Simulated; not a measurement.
# Cs4O9ZnW, LDA: a self-consistent calculation at fixed positions

Program: an electronic-structure code (development build), plane waves with its own PAW datasets. The system is an isolated atom, molecule or cluster in a periodic box.

## Input

Lengths are in Å, energies in eV and positions fractional. Keys for the starting density, mixing and convergence are left out.

```yaml
crystal:
  lattice:
    - [17.166689, 0.0, 0.0]
    - [0.0, 16.984914, 0.0]
    - [0.0, 0.0, 17.730553]
  atoms:
    - { symbol: Cs, position: [0.357531366, 0.508205434, 0.411199401] }
    - { symbol: O, position: [0.507016114, 0.538889382, 0.337857132] }
    - { symbol: Cs, position: [0.651045472, 0.505121883, 0.570390538] }
    - { symbol: Zn, position: [0.462752779, 0.425028021, 0.562332621] }
    - { symbol: O, position: [0.348954528, 0.494023642, 0.575465559] }
    - { symbol: O, position: [0.575580742, 0.352689087, 0.553403756] }
    - { symbol: O, position: [0.508257316, 0.515296496, 0.484018941] }
    - { symbol: O, position: [0.409488034, 0.355824157, 0.464117386] }
    - { symbol: O, position: [0.511962948, 0.4906875, 0.662142868] }
    - { symbol: Cs, position: [0.559426595, 0.383210019, 0.390987802] }
    - { symbol: O, position: [0.637841756, 0.53481184, 0.409356937] }
    - { symbol: O, position: [0.455366517, 0.64705399, 0.427540254] }
    - { symbol: Cs, position: [0.448205042, 0.630076176, 0.590395802] }
    - { symbol: O, position: [0.586629331, 0.647310913, 0.498664697] }
    - { symbol: W, position: [0.545524206, 0.591175446, 0.41638707], spin: 1 }
kpoints:
  mp_grid: { grid: [1, 1, 1], shift: [0.0, 0.0, 0.0] }
magnetization:
  spin_polarized: true
scf:
  occupations: { method: gaussian, width: 0.014 }
hamiltonian:
  pseudopotentials: { kind: paw }
  xc: lda
basis:
  ecutwfc: 420
```

## Result

- Free energy: -40378.2229 eV per cell, -2691.8815 eV per atom (its zero depends on the PAW datasets)
- Energy extrapolated to zero smearing: -40378.2189 eV per cell
- Valence electrons: 116
- k-points at the start of the run: 1
- Spin: collinear
- Total spin moment of the cell: about 6.0 μB

Electrons near each atom are the smooth valence density's integral over a sphere (radii in Å: Cs 1.40, O 0.95, Zn 1.40, W 1.40). The spheres may overlap, only waves up to 11 Å⁻¹ are summed, and the values aren't ionic charges. The spin moments are the program's own, from other spheres that don't overlap.

| Atom | Electrons | Spin moment, μB |
|---|---|---|
| Cs 1 | 6.70 | 0.01 |
| O 2 | 5.67 | 0.22 |
| Cs 3 | 6.69 | 0.02 |
| Zn 4 | 10.92 | 0.02 |
| O 5 | 5.24 | 1.04 |
| O 6 | 5.24 | 1.04 |
| O 7 | 5.67 | 0.11 |
| O 8 | 5.24 | 1.02 |
| O 9 | 5.25 | 1.01 |
| Cs 10 | 6.69 | 0.01 |
| O 11 | 5.59 | 0.34 |
| O 12 | 5.62 | 0.30 |
| Cs 13 | 6.70 | 0.02 |
| O 14 | 5.56 | 0.41 |
| W 15 | 14.05 | -0.04 |

Long-wave Fourier components of the smooth valence density, as its integral over the cell times exp(-iG·r), in electrons:

| h k l | d, Å | Re | Im |
|---|---|---|---|
| 0 0 1 | 17.731 | -97.3 | -7.11 |
| 1 0 0 | 17.167 | -97.8 | 3.43 |
| 0 1 0 | 16.985 | -95.4 | 6.03 |
| 1 0 1 | 12.333 | 83.8 | 3.73 |
| 1 0 -1 | 12.333 | 79.3 | -9.11 |
| 0 1 1 | 12.265 | 83.5 | 0.69 |
| 0 1 -1 | 12.265 | 74.8 | -10.1 |
| 1 1 0 | 12.074 | 77.4 | -8.12 |
| 1 -1 0 | 12.074 | 81.6 | 3.00 |
| 1 1 1 | 9.980 | -69.0 | 2.68 |
| 1 1 -1 | 9.980 | -56.9 | 9.83 |
| 1 -1 1 | 9.980 | -65.9 | -8.58 |
| 1 -1 -1 | 9.980 | -70.2 | 3.75 |
| 0 0 2 | 8.865 | 53.3 | 9.96 |

This state isn't known to be the ground state.
